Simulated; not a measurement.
# VO3La, PBE: a self-consistent calculation at fixed positions

Program: an electronic-structure code (development build), plane waves with its own PAW datasets. The cell is a known structure type with other elements put in, at an estimated volume. It was generated, and needn't be a real material.

## Input

Lengths are in Å, energies in eV and positions fractional. Keys for the starting density, mixing and convergence are left out.

```yaml
crystal:
  lattice:
    - [3.9815247, 0.0, 0.0]
    - [0.0, 3.9815247, 0.0]
    - [0.0, 0.0, 3.9815247]
  atoms:
    - { symbol: V, position: [0.0, 0.0, 0.0], spin: 2.0 }
    - { symbol: O, position: [0.5, 0.0, 0.0] }
    - { symbol: O, position: [0.0, 0.5, 0.0] }
    - { symbol: O, position: [0.0, 0.0, 0.5] }
    - { symbol: La, position: [0.5, 0.5, 0.5] }
kpoints:
  mp_grid: { grid: [5, 5, 5], shift: [0.5, 0.5, 0.5] }
magnetization:
  spin_polarized: true
scf:
  occupations: { method: fermi_dirac, width: 0.0988 }
hamiltonian:
  pseudopotentials: { kind: paw }
  xc: pbe
basis:
  ecutwfc: 420
```

## Result

- Free energy: -10871.6258 eV per cell, -2174.3252 eV per atom (its zero depends on the PAW datasets)
- Energy extrapolated to zero smearing: -10871.5821 eV per cell
- Valence electrons: 42
- k-points at the start of the run: 10
- Spin: collinear
- Total spin moment of the cell: about 2.0 μB

Electrons near each atom are the smooth valence density's integral over a sphere (radii in Å: V 1.40, O 0.95, La 1.40). The spheres may overlap, only waves up to 11 Å⁻¹ are summed, and the values aren't ionic charges. The spin moments are the program's own, from other spheres that don't overlap.

| Atom | Electrons | Spin moment, μB |
|---|---|---|
| V 1 | 13.03 | 1.36 |
| O 2 | 5.70 | 0.01 |
| O 3 | 5.70 | 0.01 |
| O 4 | 5.70 | 0.01 |
| La 5 | 8.07 | 0.09 |

Long-wave Fourier components of the smooth valence density, as the integral over the cell of the density times exp(-iG·r), in electrons:

| h k l | d, Å | Re | Im |
|---|---|---|---|
| 0 0 1 | 3.982 | 9.08 | 0.00 |
| 0 1 0 | 3.982 | 9.08 | 0.00 |
| 1 0 0 | 3.982 | 9.08 | 0.00 |
| 0 1 1 | 2.815 | 7.15 | 0.00 |
| 0 1 -1 | 2.815 | 7.15 | 0.00 |
| 1 0 1 | 2.815 | 7.15 | 0.00 |
| 1 0 -1 | 2.815 | 7.15 | 0.00 |
| 1 1 0 | 2.815 | 7.15 | 0.00 |
| 1 -1 0 | 2.815 | 7.15 | 0.00 |
| 1 1 1 | 2.299 | -6.44 | 0.00 |
| 1 1 -1 | 2.299 | -6.44 | 0.00 |
| 1 -1 1 | 2.299 | -6.44 | 0.00 |
| 1 -1 -1 | 2.299 | -6.44 | 0.00 |
| 0 0 2 | 1.991 | 16.1 | 0.00 |

This state isn't known to be the ground state.
